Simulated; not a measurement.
# Zr4Ni4, a composed functional: a self-consistent calculation at fixed positions

Program: an electronic-structure code (development build), plane waves with its own PAW datasets. The cell is a known structure type with other elements put in, then strained and with its atoms displaced. It was generated, and needn't be a real material.

## Input

Lengths are in Å, energies in eV and positions fractional. Keys for the starting density, mixing and convergence are left out.

```yaml
crystal:
  lattice:
    - [6.434582, -0.101137, 0.00473]
    - [-0.059611, 3.730539, -0.030018]
    - [0.003661, -0.039417, 5.034571]
  atoms:
    - { symbol: Zr, position: [0.174387, 0.275743, 0.128837] }
    - { symbol: Zr, position: [0.309494, 0.745423, 0.656743] }
    - { symbol: Zr, position: [0.680764, 0.243867, 0.394789] }
    - { symbol: Zr, position: [0.810749, 0.696395, 0.919169] }
    - { symbol: Ni, position: [0.041844, 0.269406, 0.611503] }
    - { symbol: Ni, position: [0.464211, 0.720198, 0.124338] }
    - { symbol: Ni, position: [0.550787, 0.231182, 0.891907] }
    - { symbol: Ni, position: [0.935194, 0.744489, 0.41016] }
kpoints:
  mp_grid: { grid: [3, 5, 4], shift: [0.5, 0.5, 0.5] }
magnetization:
  spin_polarized: false
scf:
  occupations: { method: cold, width: 0.1891 }
  lower_state_search: "off"
hamiltonian:
  pseudopotentials: { kind: paw }
  xc: { exchange: b88, correlation: pbe }
basis:
  ecutwfc: 420
```

## Result

- Free energy: -40185.8209 eV per cell, -5023.2276 eV per atom (its zero depends on the PAW datasets)
- Energy extrapolated to zero smearing: -40185.8214 eV per cell
- Valence electrons: 120
- k-points at the start of the run: 30
- Spin: not polarised

Electrons near each atom are the smooth valence density's integral over a sphere (radii in Å: Zr 1.40, Ni 1.38). The spheres may overlap, only waves up to 11 Å⁻¹ are summed, and the values aren't ionic charges.

| Atom | Electrons |
|---|---|
| Zr 1 | 10.24 |
| Zr 2 | 10.27 |
| Zr 3 | 10.37 |
| Zr 4 | 10.39 |
| Ni 5 | 18.33 |
| Ni 6 | 18.32 |
| Ni 7 | 18.33 |
| Ni 8 | 18.34 |

Long-wave Fourier components of the smooth valence density, as its integral over the cell times exp(-iG·r), in electrons:

| h k l | d, Å | Re | Im |
|---|---|---|---|
| 1 0 0 | 6.432 | -0.24 | 3.98 |
| 0 0 1 | 5.034 | 0.06 | 0.38 |
| 1 0 1 | 3.966 | -33.4 | 1.05 |
| 1 0 -1 | 3.962 | -37.9 | -2.64 |
| 0 1 0 | 3.729 | -6.97 | -0.37 |
| 1 -1 0 | 3.271 | -1.25 | 1.77 |
| 2 0 0 | 3.216 | 28.5 | -0.44 |
| 1 1 0 | 3.183 | -3.61 | -0.33 |
| 0 1 -1 | 3.019 | -19.8 | -1.31 |
| 0 1 1 | 2.974 | 17.1 | 1.53 |
| 1 -1 1 | 2.761 | 5.84 | -6.69 |
| 1 -1 -1 | 2.725 | 0.17 | 6.70 |
| 2 0 1 | 2.712 | 7.52 | -3.54 |
| 2 0 -1 | 2.709 | -8.15 | -3.59 |

This state isn't known to be the ground state.
